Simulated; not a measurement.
# SeZnCu2, r2SCAN: a self-consistent calculation at fixed positions

Program: an electronic-structure code (development build), plane waves with its own PAW datasets. The cell is a known structure type with other elements put in, then strained and with its atoms displaced. It was generated, and needn't be a real material.

## Input

Lengths are in Å, energies in eV and positions fractional. Keys for the starting density, mixing and convergence are left out.

```yaml
crystal:
  lattice:
    - [0.009368, 3.287477, 3.296554]
    - [3.304314, -0.011047, 3.316969]
    - [3.296431, 3.30001, -0.003164]
  atoms:
    - { symbol: Se, position: [0.008447, 0.985485, 0.003268] }
    - { symbol: Zn, position: [0.498648, 0.498891, 0.495248] }
    - { symbol: Cu, position: [0.252381, 0.238978, 0.248235] }
    - { symbol: Cu, position: [0.751124, 0.754972, 0.738652] }
kpoints:
  mp_grid: { grid: [5, 5, 5], shift: [0.5, 0.5, 0.5] }
magnetization:
  spin_polarized: false
scf:
  occupations: { method: fermi_dirac }
  lower_state_search: "off"
hamiltonian:
  pseudopotentials: { kind: paw }
  xc: r2scan
basis:
  ecutwfc: 500
```

## Result

- Free energy: -22064.8551 eV per cell, -5516.2138 eV per atom (its zero depends on the PAW datasets)
- Energy extrapolated to zero smearing: -22064.8384 eV per cell
- Valence electrons: 66
- k-points at the start of the run: 63
- Spin: not polarised

Electrons near each atom are the smooth valence density's integral over a sphere (radii in Å: Se 1.40, Zn 1.40, Cu 1.40). The spheres may overlap, only waves up to 11 Å⁻¹ are summed, and the values aren't ionic charges.

| Atom | Electrons |
|---|---|
| Se 1 | 14.75 |
| Zn 2 | 10.90 |
| Cu 3 | 18.06 |
| Cu 4 | 18.07 |

Long-wave Fourier components of the smooth valence density, as its integral over the cell times exp(-iG·r), in electrons:

| h k l | d, Å | Re | Im |
|---|---|---|---|
| 0 1 0 | 3.827 | 4.52 | 1.09 |
| 0 0 1 | 3.815 | 1.99 | -0.57 |
| 1 1 1 | 3.810 | 2.43 | -0.23 |
| 1 0 0 | 3.796 | 2.80 | -0.73 |
| 1 1 0 | 3.308 | -9.94 | 0.34 |
| 1 0 1 | 3.299 | -9.97 | -1.43 |
| 0 1 1 | 3.296 | -9.93 | -0.69 |
| 0 1 -1 | 2.345 | 41.6 | 0.27 |
| 1 2 1 | 2.341 | 41.5 | 3.09 |
| 1 1 2 | 2.332 | 41.5 | 2.82 |
| 1 -1 0 | 2.331 | 41.5 | -2.03 |
| 1 0 -1 | 2.329 | 41.5 | -1.77 |
| 2 1 1 | 2.328 | 41.5 | 1.04 |
| 1 2 0 | 2.000 | -0.92 | 0.79 |

This state isn't known to be the ground state.
